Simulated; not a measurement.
# Hf4O7, r2SCAN: a self-consistent calculation at fixed positions

Program: an electronic-structure code (development build), plane waves with its own PAW datasets. The cell is a crystal's, with a point defect. It was generated, and needn't be a real material.

## Input

Lengths are in Å, energies in eV and positions fractional. Keys for the starting density, mixing and convergence are left out.

```yaml
crystal:
  lattice:
    - [5.202275, 0.057674, 0.038619]
    - [0.058067, 4.945379, -0.001463]
    - [-0.799698, -0.010794, 5.130117]
  atoms:
    - { symbol: Hf, position: [0.276662, 0.039014, 0.215654] }
    - { symbol: Hf, position: [0.715579, 0.56196, 0.282001] }
    - { symbol: Hf, position: [0.720521, 0.95056, 0.782365] }
    - { symbol: Hf, position: [0.282823, 0.464438, 0.706155] }
    - { symbol: O, position: [0.069451, 0.326851, 0.338415] }
    - { symbol: O, position: [0.934351, 0.67435, 0.662219] }
    - { symbol: O, position: [0.075552, 0.17187, 0.842412] }
    - { symbol: O, position: [0.462574, 0.753469, 0.479316] }
    - { symbol: O, position: [0.545098, 0.24591, 0.005666] }
    - { symbol: O, position: [0.540182, 0.255475, 0.510164] }
    - { symbol: O, position: [0.461351, 0.753326, 0.994501] }
kpoints:
  mp_grid: { grid: [4, 4, 4], shift: [0.0, 0.0, 0.0] }
magnetization:
  spin_polarized: false
scf:
  occupations: { method: methfessel_paxton, width: 0.0432 }
  lower_state_search: "off"
hamiltonian:
  pseudopotentials: { kind: paw }
  xc: r2scan
total_charge: -1
basis:
  ecutwfc: 500
```

## Result

- Free energy: -66912.9993 eV per cell, -6082.9999 eV per atom (its zero depends on the PAW datasets)
- Energy extrapolated to zero smearing: -66912.9992 eV per cell
- Valence electrons: 147
- k-points at the start of the run: 36
- Spin: not polarised

Electrons near each atom are the smooth valence density's integral over a sphere (radii in Å: Hf 1.40, O 0.95). The spheres may overlap, only waves up to 11 Å⁻¹ are summed, and the values aren't ionic charges.

| Atom | Electrons |
|---|---|
| Hf 1 | 24.53 |
| Hf 2 | 24.41 |
| Hf 3 | 24.58 |
| Hf 4 | 24.54 |
| O 5 | 5.89 |
| O 6 | 5.92 |
| O 7 | 5.85 |
| O 8 | 5.97 |
| O 9 | 5.88 |
| O 10 | 5.90 |
| O 11 | 5.94 |

Long-wave Fourier components of the smooth valence density, as its integral over the cell times exp(-iG·r), in electrons:

| h k l | d, Å | Re | Im |
|---|---|---|---|
| 1 0 0 | 5.145 | -23.1 | -2.30 |
| 0 0 1 | 5.136 | -3.80 | 3.77 |
| 0 1 0 | 4.944 | -1.67 | 0.08 |
| 1 0 -1 | 3.935 | 0.47 | -3.90 |
| 1 1 0 | 3.606 | -23.5 | -5.20 |
| 0 1 -1 | 3.563 | 22.5 | -3.32 |
| 0 1 1 | 3.561 | 18.2 | -1.37 |
| 1 -1 0 | 3.526 | 21.3 | 4.26 |
| 1 0 1 | 3.394 | -3.75 | 3.89 |
| 1 1 -1 | 3.106 | 68.0 | -5.60 |
| 1 -1 -1 | 3.053 | 56.2 | -1.39 |
| 1 1 1 | 2.817 | -61.6 | -2.54 |
| 1 -1 1 | 2.780 | -55.3 | 0.85 |
| 2 0 0 | 2.573 | -35.5 | -4.55 |

This state isn't known to be the ground state.
